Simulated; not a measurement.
# GeCa3, r2SCAN: a self-consistent calculation at fixed positions

Program: an electronic-structure code (development build), plane waves with its own PAW datasets. The cell is a crystal's, with a point defect. It was generated, and needn't be a real material.

## Input

Lengths are in Å, energies in eV and positions fractional. Keys for the starting density, mixing and convergence are left out.

```yaml
crystal:
  lattice:
    - [4.768919, 0.009454, -0.004223]
    - [0.009454, 4.77145, -0.006511]
    - [-0.004223, -0.006511, 4.773592]
  atoms:
    - { symbol: Ge, position: [0.989478, 0.976614, 0.988451] }
    - { symbol: Ca, position: [0.000124, 0.495269, 0.500194] }
    - { symbol: Ca, position: [0.500493, 0.012931, 0.503366] }
    - { symbol: Ca, position: [0.496757, 0.480044, 0.002685] }
kpoints:
  mp_grid: { grid: [4, 4, 4], shift: [0.0, 0.0, 0.0] }
magnetization:
  spin_polarized: false
scf:
  occupations: { method: fermi_dirac }
  lower_state_search: "off"
hamiltonian:
  pseudopotentials: { kind: paw }
  xc: r2scan
basis:
  ecutwfc: 500
```

## Result

- Free energy: -9769.3059 eV per cell, -2442.3265 eV per atom (its zero depends on the PAW datasets)
- Energy extrapolated to zero smearing: -9769.2941 eV per cell
- Valence electrons: 44
- k-points at the start of the run: 36
- Spin: not polarised

Electrons near each atom are the smooth valence density's integral over a sphere (radii in Å: Ge 1.40, Ca 1.40). The spheres may overlap, only waves up to 11 Å⁻¹ are summed, and the values aren't ionic charges.

| Atom | Electrons |
|---|---|
| Ge 1 | 12.88 |
| Ca 2 | 8.45 |
| Ca 3 | 8.45 |
| Ca 4 | 8.45 |

Long-wave Fourier components of the smooth valence density, as its integral over the cell times exp(-iG·r), in electrons:

| h k l | d, Å | Re | Im |
|---|---|---|---|
| 0 0 1 | 4.774 | 4.37 | 0.92 |
| 0 1 0 | 4.771 | 4.31 | -0.01 |
| 1 0 0 | 4.769 | 4.38 | 0.66 |
| 1 1 0 | 3.380 | 4.17 | 3.42 |
| 0 1 -1 | 3.379 | 4.49 | 0.46 |
| 1 0 -1 | 3.377 | 4.45 | -0.19 |
| 1 0 1 | 3.371 | 4.33 | 1.29 |
| 0 1 1 | 3.370 | 4.25 | 2.40 |
| 1 -1 0 | 3.366 | 4.39 | -1.76 |
| 1 1 -1 | 2.763 | 24.5 | 1.95 |
| 1 1 1 | 2.754 | 24.1 | 2.84 |
| 1 -1 1 | 2.752 | 24.5 | -0.57 |
| 1 -1 -1 | 2.750 | 24.4 | -1.49 |
| 0 0 2 | 2.387 | 21.8 | 0.84 |

This state isn't known to be the ground state.
